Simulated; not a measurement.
# Rh3LaSi2, PBE: a self-consistent calculation at fixed positions

Program: an electronic-structure code (development build), plane waves with its own PAW datasets. The cell is a known structure type with other elements put in, then strained and with its atoms displaced. It was generated, and needn't be a real material.

## Input

Lengths are in Å, energies in eV and positions fractional. Keys for the starting density, mixing and convergence are left out.

```yaml
crystal:
  lattice:
    - [5.814901, 0.02068, -0.023246]
    - [-2.889541, 5.05452, -0.035658]
    - [-0.013317, -0.031275, 3.424098]
  atoms:
    - { symbol: Rh, position: [0.449104, 0.944029, 0.558963] }
    - { symbol: Rh, position: [0.519809, 0.488886, 0.555824] }
    - { symbol: Rh, position: [0.036583, 0.523113, 0.496847] }
    - { symbol: La, position: [0.004863, 0.976215, 0.921473] }
    - { symbol: Si, position: [0.291631, 0.625649, 0.991975] }
    - { symbol: Si, position: [0.702684, 0.307741, 0.988273] }
kpoints:
  mp_grid: { grid: [4, 4, 5], shift: [0.5, 0.0, 0.5] }
magnetization:
  spin_polarized: false
scf:
  occupations: { method: fermi_dirac }
  lower_state_search: "off"
hamiltonian:
  pseudopotentials: { kind: paw }
  xc: pbe
basis:
  ecutwfc: 420
```

## Result

- Free energy: -26734.0576 eV per cell, -4455.6763 eV per atom (its zero depends on the PAW datasets)
- Energy extrapolated to zero smearing: -26734.0069 eV per cell
- Valence electrons: 70
- k-points at the start of the run: 40
- Spin: not polarised

Electrons near each atom are the smooth valence density's integral over a sphere (radii in Å: Rh 1.40, La 1.40, Si 1.40). The spheres may overlap, only waves up to 11 Å⁻¹ are summed, and the values aren't ionic charges.

| Atom | Electrons |
|---|---|
| Rh 1 | 16.66 |
| Rh 2 | 16.40 |
| Rh 3 | 16.99 |
| La 4 | 8.26 |
| Si 5 | 4.65 |
| Si 6 | 3.76 |

Long-wave Fourier components of the smooth valence density, as its integral over the cell times exp(-iG·r), in electrons:

| h k l | d, Å | Re | Im |
|---|---|---|---|
| 0 1 0 | 5.064 | -10.4 | 6.58 |
| 1 0 0 | 5.058 | -7.91 | -6.28 |
| 1 -1 0 | 5.028 | -10.6 | -1.80 |
| 0 0 1 | 3.424 | -26.7 | 10.8 |
| 1 1 0 | 2.929 | -1.98 | -2.37 |
| 1 -2 0 | 2.911 | -4.14 | 5.33 |
| 2 -1 0 | 2.907 | -4.58 | 8.46 |
| 0 1 -1 | 2.861 | 14.3 | -5.69 |
| 1 0 -1 | 2.856 | 10.6 | 9.67 |
| 1 -1 1 | 2.833 | 13.1 | 1.88 |
| 1 -1 -1 | 2.827 | 11.3 | -1.19 |
| 1 0 1 | 2.814 | 11.9 | -1.58 |
| 0 1 1 | 2.812 | 11.6 | -1.97 |
| 0 2 0 | 2.532 | 26.9 | 5.19 |

This state isn't known to be the ground state.
